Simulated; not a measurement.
# Ag2La2Sb4, r2SCAN: a self-consistent calculation at fixed positions

Program: an electronic-structure code (development build), plane waves with its own PAW datasets. The cell is disordered. It was generated, and needn't be a real material.

## Input

Lengths are in Å, energies in eV and positions fractional. Keys for the starting density, mixing and convergence are left out.

```yaml
crystal:
  lattice:
    - [6.257597, -0.656648, -1.233285]
    - [0.687163, 6.360594, 0.646247]
    - [1.061635, -0.411869, 5.596598]
  atoms:
    - { symbol: Ag, position: [0.084186, 0.753073, 0.27124] }
    - { symbol: Ag, position: [0.149618, 0.418224, 0.948906] }
    - { symbol: La, position: [0.584296, 0.713771, 0.381174] }
    - { symbol: La, position: [0.285539, 0.194024, 0.461091] }
    - { symbol: Sb, position: [0.812835, 0.306553, 0.624871] }
    - { symbol: Sb, position: [0.675679, 0.291053, 0.099697] }
    - { symbol: Sb, position: [0.350717, 0.823122, 0.868584] }
    - { symbol: Sb, position: [0.790399, 0.903347, 0.878174] }
kpoints:
  mp_grid: { grid: [3, 3, 3], shift: [0.0, 0.5, 0.5] }
magnetization:
  spin_polarized: false
scf:
  occupations: { method: fermi_dirac }
  lower_state_search: "off"
hamiltonian:
  pseudopotentials: { kind: paw }
  xc: r2scan
basis:
  ecutwfc: 500
```

## Result

- Free energy: -53734.9204 eV per cell, -6716.8651 eV per atom (its zero depends on the PAW datasets)
- Energy extrapolated to zero smearing: -53734.8125 eV per cell
- Valence electrons: 120
- k-points at the start of the run: 14
- Spin: not polarised

Electrons near each atom are the smooth valence density's integral over a sphere (radii in Å: Ag 1.40, La 1.40, Sb 1.40). The spheres may overlap, only waves up to 11 Å⁻¹ are summed, and the values aren't ionic charges.

| Atom | Electrons |
|---|---|
| Ag 1 | 18.04 |
| Ag 2 | 17.99 |
| La 3 | 8.22 |
| La 4 | 8.16 |
| Sb 5 | 13.16 |
| Sb 6 | 13.11 |
| Sb 7 | 13.16 |
| Sb 8 | 13.10 |

Long-wave Fourier components of the smooth valence density, as its integral over the cell times exp(-iG·r), in electrons:

| h k l | d, Å | Re | Im |
|---|---|---|---|
| 0 1 0 | 6.422 | -5.02 | 3.46 |
| 1 0 0 | 6.411 | 10.6 | -0.74 |
| 0 0 1 | 5.705 | 19.2 | 0.95 |
| 1 -1 0 | 4.575 | -22.3 | 5.37 |
| 1 1 0 | 4.500 | 6.42 | 7.71 |
| 0 1 1 | 4.368 | 6.29 | 7.10 |
| 1 0 1 | 4.264 | -2.93 | -7.88 |
| 1 0 -1 | 4.260 | 7.73 | -1.58 |
| 0 1 -1 | 4.169 | -12.7 | -2.85 |
| 1 -1 -1 | 3.627 | 17.5 | 17.2 |
| 1 1 1 | 3.593 | 9.11 | 6.82 |
| 1 -1 1 | 3.513 | -32.0 | 13.3 |
| 1 1 -1 | 3.477 | -16.6 | 23.8 |
| 0 2 0 | 3.211 | -31.4 | 34.1 |

This state isn't known to be the ground state.
